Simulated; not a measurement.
# Cu4Se8Fe4, PBE: a self-consistent calculation at fixed positions

Program: an electronic-structure code (development build), plane waves with its own PAW datasets. The cell is a crystal's, with a point defect. It was generated, and needn't be a real material.

## Input

Lengths are in Å, energies in eV and positions fractional. Keys for the starting density, mixing and convergence are left out.

```yaml
crystal:
  lattice:
    - [5.577734, 0.027894, 0.025568]
    - [0.027894, 5.598781, -0.005433]
    - [0.051084, -0.010855, 11.18545]
  atoms:
    - { symbol: Cu, position: [0.009732, 0.003753, 0.003218] }
    - { symbol: Cu, position: [0.001132, 0.984281, 0.503121] }
    - { symbol: Cu, position: [0.010295, 0.000766, 0.241982] }
    - { symbol: Cu, position: [0.005239, 0.99749, 0.750833] }
    - { symbol: Se, position: [0.995987, 0.508018, 0.00271] }
    - { symbol: Fe, position: [0.499599, 0.003849, 0.001675] }
    - { symbol: Fe, position: [0.999694, 0.507986, 0.499063] }
    - { symbol: Fe, position: [0.480124, 0.996834, 0.506702] }
    - { symbol: Se, position: [0.25478, 0.248422, 0.127152] }
    - { symbol: Se, position: [0.265199, 0.742435, 0.872377] }
    - { symbol: Fe, position: [0.753219, 0.741041, 0.121656] }
    - { symbol: Se, position: [0.737484, 0.252442, 0.882452] }
    - { symbol: Se, position: [0.260441, 0.732015, 0.376726] }
    - { symbol: Se, position: [0.261272, 0.256475, 0.636661] }
    - { symbol: Se, position: [0.73286, 0.274664, 0.369321] }
    - { symbol: Se, position: [0.747708, 0.752535, 0.621543] }
kpoints:
  mp_grid: { grid: [3, 3, 2], shift: [0.0, 0.5, 0.5] }
magnetization:
  spin_polarized: false
scf:
  occupations: { method: fermi_dirac }
  lower_state_search: "off"
hamiltonian:
  pseudopotentials: { kind: paw }
  xc: pbe
basis:
  ecutwfc: 420
```

## Result

- Free energy: -88170.5681 eV per cell, -5510.6605 eV per atom (its zero depends on the PAW datasets)
- Energy extrapolated to zero smearing: -88170.1971 eV per cell
- Valence electrons: 268
- k-points at the start of the run: 9
- Spin: not polarised

Electrons near each atom are the smooth valence density's integral over a sphere (radii in Å: Cu 1.40, Se 1.40, Fe 1.40). The spheres may overlap, only waves up to 11 Å⁻¹ are summed, and the values aren't ionic charges.

| Atom | Electrons |
|---|---|
| Cu 1 | 18.73 |
| Cu 2 | 18.63 |
| Cu 3 | 18.50 |
| Cu 4 | 18.53 |
| Se 5 | 15.15 |
| Fe 6 | 15.62 |
| Fe 7 | 15.56 |
| Fe 8 | 15.55 |
| Se 9 | 15.10 |
| Se 10 | 15.03 |
| Fe 11 | 15.45 |
| Se 12 | 15.09 |
| Se 13 | 15.04 |
| Se 14 | 15.00 |
| Se 15 | 14.92 |
| Se 16 | 15.10 |

Long-wave Fourier components of the smooth valence density, as its integral over the cell times exp(-iG·r), in electrons:

| h k l | d, Å | Re | Im |
|---|---|---|---|
| 0 0 1 | 11.185 | 2.24 | 0.11 |
| 0 1 0 | 5.599 | 64.2 | 3.15 |
| 0 0 2 | 5.593 | 55.9 | -4.97 |
| 1 0 0 | 5.577 | 63.0 | -4.03 |
| 0 1 -1 | 5.011 | 3.87 | -7.10 |
| 1 0 1 | 5.010 | 2.34 | 0.27 |
| 0 1 1 | 5.002 | 2.53 | -1.30 |
| 1 0 -1 | 4.973 | -0.23 | 3.29 |
| 1 1 0 | 3.971 | 12.6 | -0.36 |
| 1 0 2 | 3.967 | 0.18 | -1.96 |
| 0 1 -2 | 3.961 | 0.10 | 12.4 |
| 0 1 2 | 3.953 | 1.08 | -1.92 |
| 1 -1 0 | 3.932 | 14.2 | -9.33 |
| 1 0 -2 | 3.931 | -0.65 | 7.87 |

This state isn't known to be the ground state.
